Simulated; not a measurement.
# Sn2Lu2Au2, a composed functional: a self-consistent calculation at fixed positions

Program: an electronic-structure code (development build), plane waves with its own PAW datasets. The cell is a known structure type with other elements put in, at an estimated volume. It was generated, and needn't be a real material.

## Input

Lengths are in Å, energies in eV and positions fractional. Keys for the starting density, mixing and convergence are left out.

```yaml
crystal:
  lattice:
    - [4.505974, 0.0, 0.0]
    - [-2.252987, 3.902292, 0.0]
    - [0.0, 0.0, 7.322581]
  atoms:
    - { symbol: Sn, position: [0.3333, 0.6667, 0.2886] }
    - { symbol: Sn, position: [0.6666, 0.3333, 0.7886] }
    - { symbol: Lu, position: [0.0, 0.0, 0.9941] }
    - { symbol: Lu, position: [0.0, 0.0, 0.4941] }
    - { symbol: Au, position: [0.3333, 0.6667, 0.7] }
    - { symbol: Au, position: [0.6666, 0.3333, 0.2] }
kpoints:
  mp_grid: { grid: [3, 3, 2], shift: [0, 0, 0] }
magnetization:
  spin_polarized: false
scf:
  occupations: { method: methfessel_paxton, width: 0.1368 }
hamiltonian:
  pseudopotentials: { kind: paw }
  xc: { preset: r2scan0, exx: 0.304 }
basis:
  ecutwfc: 500
```

## Result

The hybrid ran on the mesh above. Its free energy and density were then corrected to a 5×5×3 mesh, by adding the change that an r2SCAN run showed between the two meshes.

- Free energy: -67877.8735 eV per cell, -11312.9789 eV per atom (its zero depends on the PAW datasets)
- Valence electrons: 116
- k-points at the start of the run: 8
- Spin: not polarised

Electrons near each atom are the smooth valence density's integral over a sphere (radii in Å: Sn 1.40, Lu 1.40, Au 1.40). The spheres may overlap, only waves up to 11 Å⁻¹ are summed, and the values aren't ionic charges.

| Atom | Electrons |
|---|---|
| Sn 1 | 12.53 |
| Sn 2 | 12.53 |
| Lu 3 | 22.79 |
| Lu 4 | 22.79 |
| Au 5 | 18.11 |
| Au 6 | 18.11 |

Long-wave Fourier components of the smooth valence density, as the integral over the cell of the density times exp(-iG·r), in electrons:

| h k l | d, Å | Re | Im |
|---|---|---|---|
| 0 1 0 | 3.902 | 14.9 | 0.00 |
| 1 0 0 | 3.902 | 14.9 | -0.01 |
| 1 -1 0 | 3.902 | 14.9 | -0.01 |
| 0 0 2 | 3.661 | -1.09 | -4.31 |
| 0 1 1 | 3.444 | -6.25 | -10.9 |
| 0 1 -1 | 3.444 | 6.25 | -10.9 |
| 1 0 1 | 3.444 | 6.25 | 10.9 |
| 1 0 -1 | 3.444 | -6.25 | 10.9 |
| 1 -1 1 | 3.444 | -6.25 | -10.9 |
| 1 -1 -1 | 3.444 | 6.25 | -10.9 |
| 0 1 2 | 2.670 | 46.6 | 5.03 |
| 0 1 -2 | 2.670 | 46.6 | -5.03 |
| 1 0 2 | 2.670 | 46.7 | 5.05 |
| 1 0 -2 | 2.670 | 46.7 | -5.04 |

This state isn't known to be the ground state.
